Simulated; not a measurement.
# Mo3Hg, r2SCAN: a self-consistent calculation at fixed positions

Program: an electronic-structure code (development build), plane waves with its own PAW datasets. The cell is a known structure type with other elements put in, at an estimated volume. It was generated, and needn't be a real material.

## Input

Lengths are in Å, energies in eV and positions fractional. Keys for the starting density, mixing and convergence are left out.

```yaml
crystal:
  lattice:
    - [4.28866247, 0.0, 0.0]
    - [0.0, 4.28866247, 0.0]
    - [0.0, 0.0, 4.28866247]
  atoms:
    - { symbol: Mo, position: [0.0, 0.5, 0.5] }
    - { symbol: Mo, position: [0.5, 0.0, 0.5] }
    - { symbol: Mo, position: [0.5, 0.5, 0.0] }
    - { symbol: Hg, position: [0.0, 0.0, 0.0] }
kpoints:
  mp_grid: { grid: [4, 4, 4], shift: [0.5, 0.5, 0.5] }
magnetization:
  spin_polarized: false
scf:
  occupations: { method: fermi_dirac }
  lower_state_search: "off"
hamiltonian:
  pseudopotentials: { kind: paw }
  xc: r2scan
basis:
  ecutwfc: 500
```

## Result

- Free energy: -28727.5971 eV per cell, -7181.8993 eV per atom (its zero depends on the PAW datasets)
- Energy extrapolated to zero smearing: -28727.5613 eV per cell
- Valence electrons: 62
- k-points at the start of the run: 4
- Spin: not polarised

Electrons near each atom are the smooth valence density's integral over a sphere (radii in Å: Mo 1.40, Hg 1.40). The spheres may overlap, only waves up to 11 Å⁻¹ are summed, and the values aren't ionic charges.

| Atom | Electrons |
|---|---|
| Mo 1 | 12.30 |
| Mo 2 | 12.30 |
| Mo 3 | 12.30 |
| Hg 4 | 18.75 |

Long-wave Fourier components of the smooth valence density, as its integral over the cell times exp(-iG·r), in electrons:

| h k l | d, Å | Re | Im |
|---|---|---|---|
| 0 0 1 | 4.289 | 5.41 | 0.00 |
| 0 1 0 | 4.289 | 5.41 | 0.00 |
| 1 0 0 | 4.289 | 5.41 | 0.00 |
| 0 1 1 | 3.033 | 4.92 | 0.00 |
| 0 1 -1 | 3.033 | 4.92 | 0.00 |
| 1 0 1 | 3.033 | 4.92 | 0.00 |
| 1 0 -1 | 3.033 | 4.92 | 0.00 |
| 1 1 0 | 3.033 | 4.92 | 0.00 |
| 1 -1 0 | 3.033 | 4.92 | 0.00 |
| 1 1 1 | 2.476 | 28.4 | 0.00 |
| 1 1 -1 | 2.476 | 28.4 | 0.00 |
| 1 -1 1 | 2.476 | 28.4 | 0.00 |
| 1 -1 -1 | 2.476 | 28.4 | 0.00 |
| 0 0 2 | 2.144 | 23.1 | 0.00 |

This state isn't known to be the ground state.
